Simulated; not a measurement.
# Ir6Hf2B8, r2SCAN: a self-consistent calculation at fixed positions

Program: an electronic-structure code (development build), plane waves with its own PAW datasets. The cell is strained, with displaced atoms. It was generated, and needn't be a real material.

## Input

Lengths are in Å, energies in eV and positions fractional. Keys for the starting density, mixing and convergence are left out.

```yaml
crystal:
  lattice:
    - [7.502567, -0.09393, -0.126994]
    - [-3.832629, 6.8727, -0.097895]
    - [-0.058668, -0.086094, 3.535263]
  atoms:
    - { symbol: Ir, position: [0.076792, 0.326236, 0.257612] }
    - { symbol: Ir, position: [0.761399, 0.086088, 0.754997] }
    - { symbol: Ir, position: [0.670759, 0.743007, 0.248515] }
    - { symbol: Ir, position: [0.911896, 0.666627, 0.745978] }
    - { symbol: Ir, position: [0.266943, 0.94508, 0.263065] }
    - { symbol: Ir, position: [0.327439, 0.268099, 0.734487] }
    - { symbol: Hf, position: [0.338151, 0.672973, 0.756272] }
    - { symbol: Hf, position: [0.652703, 0.348176, 0.245302] }
    - { symbol: B, position: [0.006211, 0.005436, 0.00762] }
    - { symbol: B, position: [0.012629, 0.005194, 0.522556] }
    - { symbol: B, position: [0.397321, 0.422704, 0.256684] }
    - { symbol: B, position: [0.952854, 0.399437, 0.730215] }
    - { symbol: B, position: [0.569908, 0.951483, 0.243203] }
    - { symbol: B, position: [0.605927, 0.575741, 0.777252] }
    - { symbol: B, position: [0.058283, 0.610377, 0.207801] }
    - { symbol: B, position: [0.420089, 0.054124, 0.749328] }
kpoints:
  mp_grid: { grid: [3, 3, 5], shift: [0.0, 0.0, 0.0] }
magnetization:
  spin_polarized: false
scf:
  occupations: { method: gaussian, width: 0.1776 }
  lower_state_search: "off"
hamiltonian:
  pseudopotentials: { kind: paw }
  xc: r2scan
basis:
  ecutwfc: 500
```

## Result

- Free energy: -104417.1601 eV per cell, -6526.0725 eV per atom (its zero depends on the PAW datasets)
- Energy extrapolated to zero smearing: -104417.1267 eV per cell
- Valence electrons: 178
- k-points at the start of the run: 23
- Spin: not polarised

Electrons near each atom are the smooth valence density's integral over a sphere (radii in Å: Ir 1.40, Hf 1.40, B 1.15). The spheres may overlap, only waves up to 11 Å⁻¹ are summed, and the values aren't ionic charges.

| Atom | Electrons |
|---|---|
| Ir 1 | 16.40 |
| Ir 2 | 16.31 |
| Ir 3 | 16.49 |
| Ir 4 | 16.42 |
| Ir 5 | 16.48 |
| Ir 6 | 16.64 |
| Hf 7 | 24.01 |
| Hf 8 | 24.10 |
| B 9 | 3.03 |
| B 10 | 3.06 |
| B 11 | 3.39 |
| B 12 | 3.06 |
| B 13 | 3.07 |
| B 14 | 3.41 |
| B 15 | 2.96 |
| B 16 | 3.26 |

Long-wave Fourier components of the smooth valence density, as the integral over the cell of the density times exp(-iG·r), in electrons:

| h k l | d, Å | Re | Im |
|---|---|---|---|
| 0 1 0 | 6.818 | -13.0 | -1.45 |
| 1 -1 0 | 6.642 | -3.49 | -1.24 |
| 1 0 0 | 6.500 | -13.2 | -0.37 |
| 1 -2 0 | 3.932 | 7.04 | 5.27 |
| 1 1 0 | 3.843 | 8.17 | -4.24 |
| 2 -1 0 | 3.749 | 9.56 | 6.26 |
| 0 0 1 | 3.531 | -0.58 | 0.15 |
| 0 2 0 | 3.409 | -28.4 | 0.15 |
| 2 -2 0 | 3.321 | -35.1 | -4.42 |
| 2 0 0 | 3.250 | -28.4 | 3.19 |
| 0 1 -1 | 3.199 | 16.9 | 1.53 |
| 1 0 -1 | 3.174 | -16.6 | -0.60 |
| 1 -1 -1 | 3.126 | 18.8 | 3.73 |
| 1 -1 1 | 3.109 | -21.0 | -1.29 |

This state isn't known to be the ground state.
